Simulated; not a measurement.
# Pd3H3Sr2Fe2O4, PBE: a self-consistent calculation at fixed positions

Program: an electronic-structure code (development build), plane waves with its own PAW datasets. The cell is a stack of two films. It was generated, and needn't be a real material.

## Input

Lengths are in Å, energies in eV and positions fractional. Keys for the starting density, mixing and convergence are left out.

```yaml
crystal:
  lattice:
    - [3.401667, 0.013172, 0.004722]
    - [-0.012177, -3.141486, -0.017224]
    - [0.021605, 0.085246, 15.582471]
  atoms:
    - { symbol: Pd, position: [0.092094, 0.408926, 0.046141] }
    - { symbol: Pd, position: [0.605528, 0.901889, 0.142619] }
    - { symbol: Pd, position: [0.086702, 0.374743, 0.244282] }
    - { symbol: H, position: [0.599115, 0.901096, 0.054729] }
    - { symbol: H, position: [0.095361, 0.367021, 0.144489] }
    - { symbol: H, position: [0.615268, 0.904971, 0.236784] }
    - { symbol: Sr, position: [0.739806, 0.035509, 0.398183] }
    - { symbol: Sr, position: [0.780477, 0.972597, 0.737899] }
    - { symbol: Fe, position: [0.244757, 0.498663, 0.574936] }
    - { symbol: Fe, position: [0.257464, 0.51519, 0.884403] }
    - { symbol: O, position: [0.71989, 0.519443, 0.564326] }
    - { symbol: O, position: [0.759578, 0.528413, 0.886519] }
    - { symbol: O, position: [0.304376, 0.494341, 0.404283] }
    - { symbol: O, position: [0.188577, 0.46579, 0.732789] }
kpoints:
  mp_grid: { grid: [5, 6, 2], shift: [0.5, 0.0, 0.0] }
magnetization:
  spin_polarized: false
scf:
  occupations: { method: fermi_dirac }
  lower_state_search: "off"
hamiltonian:
  pseudopotentials: { kind: paw }
  xc: pbe
basis:
  ecutwfc: 420
```

## Result

- Free energy: -39282.1453 eV per cell, -2805.8675 eV per atom (its zero depends on the PAW datasets)
- Energy extrapolated to zero smearing: -39281.9740 eV per cell
- Valence electrons: 133
- k-points at the start of the run: 32
- Spin: not polarised

Electrons near each atom are the smooth valence density's integral over a sphere (radii in Å: Pd 1.40, H 0.66, Sr 1.40, Fe 1.40, O 0.95). The spheres may overlap, only waves up to 11 Å⁻¹ are summed, and the values aren't ionic charges.

| Atom | Electrons |
|---|---|
| Pd 1 | 17.38 |
| Pd 2 | 17.95 |
| Pd 3 | 17.38 |
| H 4 | 0.85 |
| H 5 | 0.84 |
| H 6 | 0.76 |
| Sr 7 | 8.49 |
| Sr 8 | 8.53 |
| Fe 9 | 16.70 |
| Fe 10 | 16.82 |
| O 11 | 5.79 |
| O 12 | 5.78 |
| O 13 | 5.71 |
| O 14 | 5.73 |

Long-wave Fourier components of the smooth valence density, as its integral over the cell times exp(-iG·r), in electrons:

| h k l | d, Å | Re | Im |
|---|---|---|---|
| 0 0 1 | 15.582 | 13.0 | -8.38 |
| 0 0 2 | 7.791 | -1.03 | -12.9 |
| 0 0 3 | 5.194 | -13.9 | 6.63 |
| 0 0 4 | 3.895 | -13.1 | -6.73 |
| 1 0 0 | 3.402 | 11.1 | -18.7 |
| 1 0 1 | 3.325 | 11.9 | -3.36 |
| 1 0 -1 | 3.321 | -0.68 | 1.07 |
| 0 1 0 | 3.141 | -39.7 | -6.84 |
| 1 0 2 | 3.120 | -0.33 | -5.62 |
| 0 0 5 | 3.116 | 2.10 | 0.62 |
| 1 0 -2 | 3.114 | -6.73 | -6.83 |
| 0 1 -1 | 3.086 | 5.85 | 14.0 |
| 0 1 1 | 3.073 | -7.72 | -14.1 |
| 0 1 -2 | 2.925 | -15.8 | 7.84 |

This state isn't known to be the ground state.
